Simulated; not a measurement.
# LaN3C2, a composed functional: a self-consistent calculation at fixed positions

Program: an electronic-structure code (development build), plane waves with its own PAW datasets. The system is an isolated atom, molecule or cluster in a periodic box.

## Input

Lengths are in Å, energies in eV and positions fractional. Keys for the starting density, mixing and convergence are left out.

```yaml
crystal:
  lattice:
    - [15.32748, 0.0, 0.0]
    - [0.0, 15.32748, 0.0]
    - [0.0, 0.0, 15.32748]
  atoms:
    - { symbol: La, position: [0.5, 0.5, 0.5] }
    - { symbol: "N", position: [0.593596459, 0.627501122, 0.463811145] }
    - { symbol: C, position: [0.669149754, 0.627501122, 0.455229364] }
    - { symbol: "N", position: [0.7475815, 0.627501122, 0.444631098] }
    - { symbol: "N", position: [0.593596459, 0.372498878, 0.463811145] }
    - { symbol: C, position: [0.669149754, 0.372498878, 0.455229364] }
kpoints:
  mp_grid: { grid: [1, 1, 1], shift: [0.0, 0.0, 0.0] }
magnetization:
  spin_polarized: false
scf:
  occupations: { method: gaussian, width: 0.1832 }
  lower_state_search: "off"
hamiltonian:
  pseudopotentials: { kind: paw }
  xc: { exchange: r2scan, correlation: pbesol }
basis:
  ecutwfc: 500
```

## Result

- Free energy: -7933.0657 eV per cell, -1322.1776 eV per atom (its zero depends on the PAW datasets)
- Energy extrapolated to zero smearing: -7933.0535 eV per cell
- Valence electrons: 34
- k-points at the start of the run: 1
- Spin: not polarised

Electrons near each atom are the smooth valence density's integral over a sphere (radii in Å: La 1.40, N 1.02, C 1.06). The spheres may overlap, only waves up to 11 Å⁻¹ are summed, and the values aren't ionic charges.

| Atom | Electrons |
|---|---|
| La 1 | 8.13 |
| N 2 | 5.40 |
| C 3 | 5.53 |
| N 4 | 5.18 |
| N 5 | 5.40 |
| C 6 | 4.43 |

Long-wave Fourier components of the smooth valence density, as its integral over the cell times exp(-iG·r), in electrons:

| h k l | d, Å | Re | Im |
|---|---|---|---|
| 0 0 1 | 15.328 | -32.3 | -6.42 |
| 0 1 0 | 15.328 | -25.9 | 3.75 |
| 1 0 0 | 15.328 | -22.0 | 18.1 |
| 0 1 1 | 10.838 | 25.9 | 0.93 |
| 0 1 -1 | 10.838 | 23.4 | -7.83 |
| 1 0 1 | 10.838 | 26.1 | -14.0 |
| 1 0 -1 | 10.838 | 16.1 | -20.0 |
| 1 1 0 | 10.838 | 14.0 | -12.4 |
| 1 -1 0 | 10.838 | 21.3 | -12.3 |
| 1 1 1 | 8.849 | -17.0 | 10.8 |
| 1 1 -1 | 8.849 | -10.2 | 12.5 |
| 1 -1 1 | 8.849 | -23.6 | 8.27 |
| 1 -1 -1 | 8.849 | -16.9 | 14.8 |
| 0 0 2 | 7.664 | 27.6 | 11.6 |

This state isn't known to be the ground state.
